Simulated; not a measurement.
# DyLiCs2Cl6, PBE: a self-consistent calculation at fixed positions

Program: an electronic-structure code (development build), plane waves with its own PAW datasets. The cell is a known structure type with other elements put in, at an estimated volume. It was generated, and needn't be a real material.

## Input

Lengths are in Å, energies in eV and positions fractional. Keys for the starting density, mixing and convergence are left out.

```yaml
crystal:
  lattice:
    - [0.0, 5.1810054, 5.1810054]
    - [5.1810054, 0.0, 5.1810054]
    - [5.1810054, 5.1810054, 0.0]
  symmetry: { detect: false, time_reversal: true }
  atoms:
    - { symbol: Dy, position: [0.0, 0.0, 0.0], spin: 5.0 }
    - { symbol: Li, position: [0.5, 0.5, 0.5] }
    - { symbol: Cs, position: [0.25, 0.25, 0.25] }
    - { symbol: Cs, position: [0.75, 0.75, 0.75] }
    - { symbol: Cl, position: [0.738370722, 0.261629278, 0.261629278] }
    - { symbol: Cl, position: [0.261629278, 0.738370722, 0.738370722] }
    - { symbol: Cl, position: [0.261629278, 0.738370722, 0.261629278] }
    - { symbol: Cl, position: [0.738370722, 0.261629278, 0.738370722] }
    - { symbol: Cl, position: [0.261629278, 0.261629278, 0.738370722] }
    - { symbol: Cl, position: [0.738370722, 0.738370722, 0.261629278] }
kpoints:
  mp_grid: { grid: [3, 3, 3], shift: [0.0, 0.0, 0.0] }
magnetization:
  spin_polarized: true
scf:
  occupations: { method: fermi_dirac }
hamiltonian:
  pseudopotentials: { kind: paw }
  xc: pbe
basis:
  ecutwfc: 420
```

## Result

- Free energy: -28649.3167 eV per cell, -2864.9317 eV per atom (its zero depends on the PAW datasets)
- Energy extrapolated to zero smearing: -28649.2207 eV per cell
- Valence electrons: 83
- k-points at the start of the run: 14
- Spin: collinear
- Total spin moment of the cell: about 5.0 μB

Electrons near each atom are the smooth valence density's integral over a sphere (radii in Å: Dy 1.40, Li 1.40, Cs 1.40, Cl 1.28). The spheres may overlap, only waves up to 11 Å⁻¹ are summed, and the values aren't ionic charges. The spin moments are the program's own, from other spheres that don't overlap.

| Atom | Electrons | Spin moment, μB |
|---|---|---|
| Dy 1 | 17.63 | 4.84 |
| Li 2 | 2.82 | 0.00 |
| Cs 3 | 6.69 | 0.00 |
| Cs 4 | 6.69 | 0.00 |
| Cl 5 | 6.24 | 0.01 |
| Cl 6 | 6.24 | 0.01 |
| Cl 7 | 6.24 | 0.01 |
| Cl 8 | 6.24 | 0.01 |
| Cl 9 | 6.24 | 0.01 |
| Cl 10 | 6.24 | 0.01 |

Long-wave Fourier components of the smooth valence density, as its integral over the cell times exp(-iG·r), in electrons:

| h k l | d, Å | Re | Im |
|---|---|---|---|
| 0 0 1 | 5.982 | 12.0 | 0.00 |
| 0 1 0 | 5.982 | 12.0 | 0.00 |
| 1 0 0 | 5.982 | 12.0 | 0.00 |
| 1 1 1 | 5.982 | 12.0 | 0.00 |
| 0 1 1 | 5.181 | 18.2 | 0.00 |
| 1 0 1 | 5.181 | 18.2 | 0.00 |
| 1 1 0 | 5.181 | 18.2 | 0.00 |
| 0 1 -1 | 3.663 | 15.6 | 0.00 |
| 1 0 -1 | 3.663 | 15.6 | 0.00 |
| 1 1 2 | 3.663 | 15.6 | 0.00 |
| 1 2 1 | 3.663 | 15.6 | 0.00 |
| 1 -1 0 | 3.663 | 15.6 | 0.00 |
| 2 1 1 | 3.663 | 15.6 | 0.00 |
| 0 1 2 | 3.124 | 11.5 | 0.00 |

This state isn't known to be the ground state. An open f shell has many self-consistent states, and a run often ends in a higher one.
